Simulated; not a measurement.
# Hg2I4, r2SCAN: a self-consistent calculation at fixed positions

Program: an electronic-structure code (development build), plane waves with its own PAW datasets. The cell matches entry 9015723 of the Crystallography Open Database, at 1.030 times its volume per atom.

## Input

Lengths are in Å, energies in eV and positions fractional. Keys for the starting density, mixing and convergence are left out.

```yaml
crystal:
  lattice:
    - [4.403501, 0.0, 0.0]
    - [0.0, 4.403501, 0.0]
    - [0.0, 0.0, 12.460089]
  atoms:
    - { symbol: Hg, position: [0.25, 0.75, 0.25] }
    - { symbol: Hg, position: [0.75, 0.25, 0.75] }
    - { symbol: I, position: [0.25, 0.25, 0.3909] }
    - { symbol: I, position: [0.25, 0.25, 0.8909] }
    - { symbol: I, position: [0.75, 0.75, 0.6091] }
    - { symbol: I, position: [0.75, 0.75, 0.1091] }
kpoints:
  mp_grid: { grid: [4, 4, 2], shift: [0.0, 0.0, 0.5] }
magnetization:
  spin_polarized: false
scf:
  occupations: { method: gaussian, width: 0.1169 }
  lower_state_search: "off"
hamiltonian:
  pseudopotentials: { kind: paw }
  xc: r2scan
basis:
  ecutwfc: 500
```

## Result

- Free energy: -57769.8532 eV per cell, -9628.3089 eV per atom (its zero depends on the PAW datasets)
- Energy extrapolated to zero smearing: -57769.8532 eV per cell
- Valence electrons: 108
- k-points at the start of the run: 6
- Spin: not polarised

Electrons near each atom are the smooth valence density's integral over a sphere (radii in Å: Hg 1.40, I 1.40). The spheres may overlap, only waves up to 11 Å⁻¹ are summed, and the values aren't ionic charges.

| Atom | Electrons |
|---|---|
| Hg 1 | 18.54 |
| Hg 2 | 18.54 |
| I 3 | 15.07 |
| I 4 | 15.07 |
| I 5 | 15.07 |
| I 6 | 15.07 |

Long-wave Fourier components of the smooth valence density, as its integral over the cell times exp(-iG·r), in electrons:

| h k l | d, Å | Re | Im |
|---|---|---|---|
| 0 0 2 | 6.230 | -23.5 | 0.00 |
| 0 1 1 | 4.152 | 30.5 | 0.00 |
| 0 1 -1 | 4.152 | -30.5 | 0.00 |
| 1 0 1 | 4.152 | -30.5 | 0.00 |
| 1 0 -1 | 4.152 | 30.5 | 0.00 |
| 0 1 2 | 3.596 | 45.5 | 0.00 |
| 0 1 -2 | 3.596 | -45.5 | 0.00 |
| 1 0 2 | 3.596 | 45.5 | 0.00 |
| 1 0 -2 | 3.596 | -45.5 | 0.00 |
| 0 0 4 | 3.115 | -12.8 | 0.00 |
| 1 1 0 | 3.114 | -15.8 | 0.00 |
| 1 -1 0 | 3.114 | 15.8 | 0.00 |
| 0 1 3 | 3.021 | -25.3 | 0.00 |
| 0 1 -3 | 3.021 | 25.3 | 0.00 |

This state isn't known to be the ground state.
